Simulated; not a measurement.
# Li2Be2B2O6, a composed functional: a self-consistent calculation at fixed positions

Program: an electronic-structure code (development build), plane waves with its own PAW datasets. The cell matches entry 4337785 of the Crystallography Open Database, at 1.017 times its volume per atom.

## Input

Lengths are in Å, energies in eV and positions fractional. Keys for the starting density, mixing and convergence are left out.

```yaml
crystal:
  lattice:
    - [4.65203119, 0.0, 0.0]
    - [2.28316582, 4.12232714, 0.0]
    - [1.83061349, 1.50013424, 5.43412754]
  atoms:
    - { symbol: Li, position: [0.7419, 0.1288, 0.1632] }
    - { symbol: Li, position: [0.2581, 0.8712, 0.8368] }
    - { symbol: Be, position: [0.3572, 0.7275, 0.3424] }
    - { symbol: Be, position: [0.6428, 0.2725, 0.6576] }
    - { symbol: B, position: [0.0705, 0.403, 0.2692] }
    - { symbol: B, position: [0.9295, 0.597, 0.7308] }
    - { symbol: O, position: [0.1246, 0.688, 0.20826] }
    - { symbol: O, position: [0.8754, 0.312, 0.79174] }
    - { symbol: O, position: [0.3294, 0.0983, 0.2598] }
    - { symbol: O, position: [0.6706, 0.9017, 0.7402] }
    - { symbol: O, position: [0.2565, 0.5768, 0.66029] }
    - { symbol: O, position: [0.7435, 0.4232, 0.33971] }
kpoints:
  mp_grid: { grid: [5, 5, 4], shift: [0.0, 0.0, 0.0] }
magnetization:
  spin_polarized: false
scf:
  occupations: { method: fermi_dirac }
  lower_state_search: "off"
hamiltonian:
  pseudopotentials: { kind: paw }
  xc: { exchange: b88, correlation: pbe }
basis:
  ecutwfc: 420
```

## Result

- Free energy: -4336.3104 eV per cell, -361.3592 eV per atom (its zero depends on the PAW datasets)
- Energy extrapolated to zero smearing: -4336.3104 eV per cell
- Valence electrons: 52
- k-points at the start of the run: 51
- Spin: not polarised

Electrons near each atom are the smooth valence density's integral over a sphere (radii in Å: Li 1.40, Be 1.31, B 1.15, O 0.95). The spheres may overlap, only waves up to 11 Å⁻¹ are summed, and the values aren't ionic charges.

| Atom | Electrons |
|---|---|
| Li 1 | 3.58 |
| Li 2 | 3.58 |
| Be 3 | 4.25 |
| Be 4 | 4.25 |
| B 5 | 5.23 |
| B 6 | 5.23 |
| O 7 | 5.95 |
| O 8 | 5.95 |
| O 9 | 5.97 |
| O 10 | 5.97 |
| O 11 | 5.96 |
| O 12 | 5.96 |

Long-wave Fourier components of the smooth valence density, as its integral over the cell times exp(-iG·r), in electrons:

| h k l | d, Å | Re | Im |
|---|---|---|---|
| 0 0 1 | 5.434 | -3.13 | 0.00 |
| 1 0 0 | 4.018 | 3.61 | 0.00 |
| 0 1 0 | 3.974 | -4.52 | 0.00 |
| 1 1 1 | 3.850 | -1.41 | 0.00 |
| 0 1 1 | 3.713 | 1.37 | 0.00 |
| 1 1 0 | 3.706 | 1.02 | 0.00 |
| 1 0 1 | 3.508 | -3.39 | 0.00 |
| 1 0 -1 | 3.010 | 7.08 | 0.00 |
| 0 1 -1 | 2.865 | 7.91 | 0.00 |
| 1 1 2 | 2.775 | 17.6 | 0.00 |
| 0 0 2 | 2.717 | -23.4 | 0.00 |
| 1 1 -1 | 2.618 | 0.89 | 0.00 |
| 0 1 2 | 2.586 | 4.75 | 0.00 |
| 1 0 2 | 2.438 | -7.56 | 0.00 |

This state isn't known to be the ground state.
